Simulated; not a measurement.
# O2La2Se, a composed functional: a self-consistent calculation at fixed positions

Program: an electronic-structure code (development build), plane waves with its own PAW datasets. The cell is a crystal's, with a point defect. It was generated, and needn't be a real material.

## Input

Lengths are in Å, energies in eV and positions fractional. Keys for the starting density, mixing and convergence are left out.

```yaml
crystal:
  lattice:
    - [4.012458, -0.009258, -0.040235]
    - [-2.014246, 3.444151, 0.056508]
    - [-0.068953, 0.072012, 7.07014]
  atoms:
    - { symbol: O, position: [0.653414, 0.32662, 0.667526] }
    - { symbol: O, position: [0.339505, 0.690601, 0.338652] }
    - { symbol: La, position: [0.636675, 0.36616, 0.298895] }
    - { symbol: La, position: [0.312137, 0.60798, 0.717452] }
    - { symbol: Se, position: [0.969894, 0.994429, 0.985579] }
kpoints:
  mp_grid: { grid: [3, 3, 2], shift: [0, 0, 0] }
magnetization:
  spin_polarized: false
scf:
  occupations: { method: fermi_dirac }
hamiltonian:
  pseudopotentials: { kind: paw }
  xc:
    exchange: pbe
    correlation: pbe
    exx: { coeff: 0.349, omega: 0.136 }
basis:
  ecutwfc: 420
```

## Result

The hybrid ran on the mesh above. Its free energy and density were then corrected to a 5×5×3 mesh, by adding the change that a PBE run showed between the two meshes.

- Free energy: -19128.3394 eV per cell, -3825.6679 eV per atom (its zero depends on the PAW datasets)
- Valence electrons: 50
- k-points at the start of the run: 10
- Spin: not polarised

Electrons near each atom are the smooth valence density's integral over a sphere (radii in Å: O 0.95, La 1.40, Se 1.40). The spheres may overlap, only waves up to 11 Å⁻¹ are summed, and the values aren't ionic charges.

| Atom | Electrons |
|---|---|
| O 1 | 5.78 |
| O 2 | 5.78 |
| La 3 | 8.27 |
| La 4 | 8.31 |
| Se 5 | 15.24 |

Long-wave Fourier components of the smooth valence density, as the integral over the cell of the density times exp(-iG·r), in electrons:

| h k l | d, Å | Re | Im |
|---|---|---|---|
| 0 0 1 | 7.068 | 4.58 | 1.73 |
| 0 0 2 | 3.534 | -1.77 | 3.26 |
| 1 -1 0 | 3.472 | 4.38 | 1.28 |
| 1 0 0 | 3.459 | 0.98 | 1.28 |
| 0 1 0 | 3.439 | 0.55 | 0.09 |
| 1 -1 -1 | 3.151 | 15.7 | 1.44 |
| 0 1 1 | 3.118 | 16.5 | 0.59 |
| 1 0 -1 | 3.115 | 15.0 | 0.25 |
| 1 0 1 | 3.099 | 14.9 | 3.97 |
| 1 -1 1 | 3.083 | 12.8 | 3.05 |
| 0 1 -1 | 3.067 | 12.9 | 0.49 |
| 1 -1 -2 | 2.511 | 15.7 | 0.32 |
| 0 1 2 | 2.490 | 9.90 | 2.37 |
| 1 0 -2 | 2.480 | 10.4 | 1.11 |

This state isn't known to be the ground state.
